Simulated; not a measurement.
# La2Co2FeC, r2SCAN: a self-consistent calculation at fixed positions

Program: an electronic-structure code (development build), plane waves with its own PAW datasets. The cell is a known structure type with other elements put in, at an estimated volume. It was generated, and needn't be a real material.

## Input

Lengths are in Å, energies in eV and positions fractional. Keys for the starting density, mixing and convergence are left out.

```yaml
crystal:
  lattice:
    - [-2.05619, 3.005632, 4.467586]
    - [4.112381, 0.0, 0.0]
    - [2.05619, 3.005632, -4.467586]
  atoms:
    - { symbol: La, position: [0.18923, 0.68923, 0.81077] }
    - { symbol: La, position: [0.81077, 0.31077, 0.18923] }
    - { symbol: Co, position: [0.29332, 0.0, 0.29332] }
    - { symbol: Co, position: [0.70668, 0.0, 0.70668] }
    - { symbol: Fe, position: [0.5, 0.5, 0.5] }
    - { symbol: C, position: [0.0, 0.0, 0.0] }
kpoints:
  mp_grid: { grid: [4, 5, 4], shift: [0.0, 0.0, 0.0] }
magnetization:
  spin_polarized: false
scf:
  occupations: { method: fermi_dirac, width: 0.0199 }
  lower_state_search: "off"
hamiltonian:
  pseudopotentials: { kind: paw }
  xc: r2scan
basis:
  ecutwfc: 500
```

## Result

- Free energy: -27529.1342 eV per cell, -4588.1890 eV per atom (its zero depends on the PAW datasets)
- Energy extrapolated to zero smearing: -27529.1293 eV per cell
- Valence electrons: 76
- k-points at the start of the run: 27
- Spin: not polarised

Electrons near each atom are the smooth valence density's integral over a sphere (radii in Å: La 1.40, Co 1.39, Fe 1.40, C 1.06). The spheres may overlap, only waves up to 11 Å⁻¹ are summed, and the values aren't ionic charges.

| Atom | Electrons |
|---|---|
| La 1 | 8.27 |
| La 2 | 8.27 |
| Co 3 | 17.28 |
| Co 4 | 17.28 |
| Fe 5 | 15.63 |
| C 6 | 4.06 |

Long-wave Fourier components of the smooth valence density, as its integral over the cell times exp(-iG·r), in electrons:

| h k l | d, Å | Re | Im |
|---|---|---|---|
| 0 0 1 | 4.988 | -13.4 | 0.00 |
| 1 0 0 | 4.988 | -13.4 | 0.00 |
| 1 0 -1 | 4.468 | 36.9 | 0.00 |
| 0 1 0 | 3.736 | 13.8 | 0.00 |
| 1 -1 -1 | 3.736 | 13.8 | 0.00 |
| 1 -1 0 | 3.394 | -1.99 | 0.00 |
| 0 1 1 | 3.394 | -1.99 | 0.00 |
| 1 0 1 | 3.006 | 0.20 | 0.00 |
| 0 1 -1 | 2.703 | 11.2 | 0.00 |
| 1 1 0 | 2.703 | 11.2 | 0.00 |
| 1 -1 -2 | 2.703 | 11.2 | 0.00 |
| 2 -1 -1 | 2.703 | 11.2 | 0.00 |
| 1 0 -2 | 2.669 | -20.6 | 0.00 |
| 2 0 -1 | 2.669 | -20.6 | 0.00 |

This state isn't known to be the ground state.
